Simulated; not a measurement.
# Ge2Ag2Ba, a composed functional: a self-consistent calculation at fixed positions

Program: an electronic-structure code (development build), plane waves with its own PAW datasets. The cell is strained, with displaced atoms. It was generated, and needn't be a real material.

## Input

Lengths are in Å, energies in eV and positions fractional. Keys for the starting density, mixing and convergence are left out.

```yaml
crystal:
  lattice:
    - [0.007141, 4.601314, -0.000894]
    - [4.580325, 0.007141, -0.016645]
    - [2.313159, 2.305272, -5.325423]
  atoms:
    - { symbol: Ge, position: [0.387335, 0.412873, 0.264725] }
    - { symbol: Ge, position: [0.654431, 0.627591, 0.765289] }
    - { symbol: Ag, position: [0.788901, 0.245034, 0.494465] }
    - { symbol: Ag, position: [0.292095, 0.784188, 0.482684] }
    - { symbol: Ba, position: [0.975736, 0.040547, 0.990707] }
kpoints:
  mp_grid: { grid: [4, 4, 4], shift: [0.5, 0.0, 0.0] }
magnetization:
  spin_polarized: false
scf:
  occupations: { method: cold, width: 0.15 }
  lower_state_search: "off"
hamiltonian:
  pseudopotentials: { kind: paw }
  xc: { exchange: r2scan, correlation: pbesol }
basis:
  ecutwfc: 500
```

## Result

- Free energy: -29817.3963 eV per cell, -5963.4793 eV per atom (its zero depends on the PAW datasets)
- Energy extrapolated to zero smearing: -29817.3946 eV per cell
- Valence electrons: 76
- k-points at the start of the run: 32
- Spin: not polarised

Electrons near each atom are the smooth valence density's integral over a sphere (radii in Å: Ge 1.40, Ag 1.40, Ba 1.40). The spheres may overlap, only waves up to 11 Å⁻¹ are summed, and the values aren't ionic charges.

| Atom | Electrons |
|---|---|
| Ge 1 | 13.05 |
| Ge 2 | 12.94 |
| Ag 3 | 18.20 |
| Ag 4 | 18.21 |
| Ba 5 | 7.42 |

Long-wave Fourier components of the smooth valence density, as its integral over the cell times exp(-iG·r), in electrons:

| h k l | d, Å | Re | Im |
|---|---|---|---|
| 0 0 1 | 5.316 | -26.1 | -1.97 |
| 1 0 1 | 4.223 | -12.0 | 5.11 |
| 1 0 0 | 4.222 | -9.98 | 2.93 |
| 0 1 1 | 4.218 | -11.1 | 2.10 |
| 0 1 0 | 4.196 | -8.59 | 0.52 |
| 1 1 1 | 3.251 | -2.76 | 0.05 |
| 1 -1 0 | 3.241 | -2.67 | 5.74 |
| 0 1 2 | 2.813 | 17.9 | -4.85 |
| 1 0 2 | 2.808 | 16.2 | -3.28 |
| 1 0 -1 | 2.807 | 17.9 | -0.60 |
| 0 1 -1 | 2.793 | 10.6 | -0.66 |
| 1 1 2 | 2.780 | 25.4 | -4.33 |
| 1 -1 -1 | 2.773 | 22.8 | -4.82 |
| 1 1 0 | 2.767 | 26.1 | -8.57 |

This state isn't known to be the ground state.
